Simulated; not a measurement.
# K2Sb2Mn2, a composed functional: a self-consistent calculation at fixed positions

Program: an electronic-structure code (development build), plane waves with its own PAW datasets. The cell is strained, with displaced atoms. It was generated, and needn't be a real material.

## Input

Lengths are in Å, energies in eV and positions fractional. Keys for the starting density, mixing and convergence are left out.

```yaml
crystal:
  lattice:
    - [4.681463, -0.012806, -0.0147]
    - [-0.012806, 4.740541, -0.006117]
    - [-0.02579, -0.010731, 7.968859]
  atoms:
    - { symbol: K, position: [0.940785, 0.416592, 0.692685] }
    - { symbol: K, position: [0.51281, 0.042732, 0.327087] }
    - { symbol: Sb, position: [0.022946, 0.502714, 0.206052] }
    - { symbol: Sb, position: [0.531984, 0.959496, 0.764713] }
    - { symbol: Mn, position: [0.02459, 0.012449, 0.03325] }
    - { symbol: Mn, position: [0.519927, 0.456236, 0.033508] }
kpoints:
  mp_grid: { grid: [4, 4, 3], shift: [0.5, 0.5, 0.5] }
magnetization:
  spin_polarized: false
scf:
  occupations: { method: fermi_dirac }
  lower_state_search: "off"
hamiltonian:
  pseudopotentials: { kind: paw }
  xc: { exchange: { b88: 0.29, slater: 0.71 }, correlation: pbe }
basis:
  ecutwfc: 420
```

## Result

- Free energy: -23354.8510 eV per cell, -3892.4752 eV per atom (its zero depends on the PAW datasets)
- Energy extrapolated to zero smearing: -23354.6455 eV per cell
- Valence electrons: 78
- k-points at the start of the run: 24
- Spin: not polarised

Electrons near each atom are the smooth valence density's integral over a sphere (radii in Å: K 1.40, Sb 1.40, Mn 1.40). The spheres may overlap, only waves up to 11 Å⁻¹ are summed, and the values aren't ionic charges.

| Atom | Electrons |
|---|---|
| K 1 | 7.90 |
| K 2 | 7.89 |
| Sb 3 | 13.17 |
| Sb 4 | 13.00 |
| Mn 5 | 14.01 |
| Mn 6 | 14.02 |

Long-wave Fourier components of the smooth valence density, as its integral over the cell times exp(-iG·r), in electrons:

| h k l | d, Å | Re | Im |
|---|---|---|---|
| 0 0 1 | 7.969 | 26.2 | -4.99 |
| 0 1 0 | 4.740 | 0.74 | -6.50 |
| 1 0 0 | 4.681 | -0.39 | 3.29 |
| 0 1 -1 | 4.079 | -0.51 | -12.6 |
| 0 1 1 | 4.069 | -4.49 | 8.61 |
| 1 0 -1 | 4.048 | 8.21 | 8.45 |
| 1 0 1 | 4.025 | -2.67 | -11.6 |
| 0 0 2 | 3.984 | -6.38 | -12.4 |
| 1 -1 0 | 3.340 | -7.99 | 0.16 |
| 1 1 0 | 3.322 | -6.15 | -2.23 |
| 1 -1 -1 | 3.083 | 26.1 | -0.01 |
| 1 -1 1 | 3.078 | 15.2 | -7.85 |
| 1 1 -1 | 3.073 | 13.3 | 3.51 |
| 1 1 1 | 3.059 | 27.1 | -3.30 |

This state isn't known to be the ground state.
